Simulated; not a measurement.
# Al2Th, r2SCAN0: a self-consistent calculation at fixed positions

Program: an electronic-structure code (development build), plane waves with its own PAW datasets. The cell matches entry 2310353 of the Crystallography Open Database, at 1.047 times its volume per atom.

## Input

Lengths are in Å, energies in eV and positions fractional. Keys for the starting density, mixing and convergence are left out.

```yaml
crystal:
  lattice:
    - [4.455319, 0.0, 0.0]
    - [-2.22766, 3.85842, 0.0]
    - [0.0, 0.0, 4.225852]
  atoms:
    - { symbol: Al, position: [0.3333, 0.6667, 0.5] }
    - { symbol: Al, position: [0.6666, 0.3333, 0.5] }
    - { symbol: Th, position: [0.0, 0.0, 0.0] }
kpoints:
  mp_grid: { grid: [3, 3, 3], shift: [0, 0, 0] }
magnetization:
  spin_polarized: false
scf:
  occupations: { method: fermi_dirac }
hamiltonian:
  pseudopotentials: { kind: paw }
  xc: r2scan0
basis:
  ecutwfc: 500
```

## Result

The hybrid ran on the mesh above. Its free energy and density were then corrected to a 5×5×4 mesh, by adding the change that an r2SCAN run showed between the two meshes.

- Free energy: -14323.3678 eV per cell, -4774.4559 eV per atom (its zero depends on the PAW datasets)
- Valence electrons: 18
- k-points at the start of the run: 8
- Spin: not polarised

Electrons near each atom are the smooth valence density's integral over a sphere (radii in Å: Al 1.40, Th 1.40). The spheres may overlap, only waves up to 11 Å⁻¹ are summed, and the values aren't ionic charges.

| Atom | Electrons |
|---|---|
| Al 1 | 2.19 |
| Al 2 | 2.19 |
| Th 3 | 8.37 |

Long-wave Fourier components of the smooth valence density, as its integral over the cell times exp(-iG·r), in electrons:

| h k l | d, Å | Re | Im |
|---|---|---|---|
| 0 0 1 | 4.226 | 3.75 | 0.00 |
| 0 1 0 | 3.858 | 4.53 | 0.00 |
| 1 -1 0 | 3.858 | 4.51 | 0.00 |
| 1 0 0 | 3.858 | 4.51 | 0.00 |
| 0 1 1 | 2.849 | 3.60 | 0.00 |
| 0 1 -1 | 2.849 | 3.60 | 0.00 |
| 1 -1 1 | 2.849 | 3.60 | 0.00 |
| 1 -1 -1 | 2.849 | 3.60 | 0.00 |
| 1 0 1 | 2.849 | 3.60 | 0.00 |
| 1 0 -1 | 2.849 | 3.60 | 0.00 |
| 1 -2 0 | 2.228 | 1.50 | 0.00 |
| 1 1 0 | 2.228 | 1.50 | 0.00 |
| 2 -1 0 | 2.228 | 1.47 | 0.00 |
| 0 0 2 | 2.113 | 1.15 | 0.00 |

This state isn't known to be the ground state.
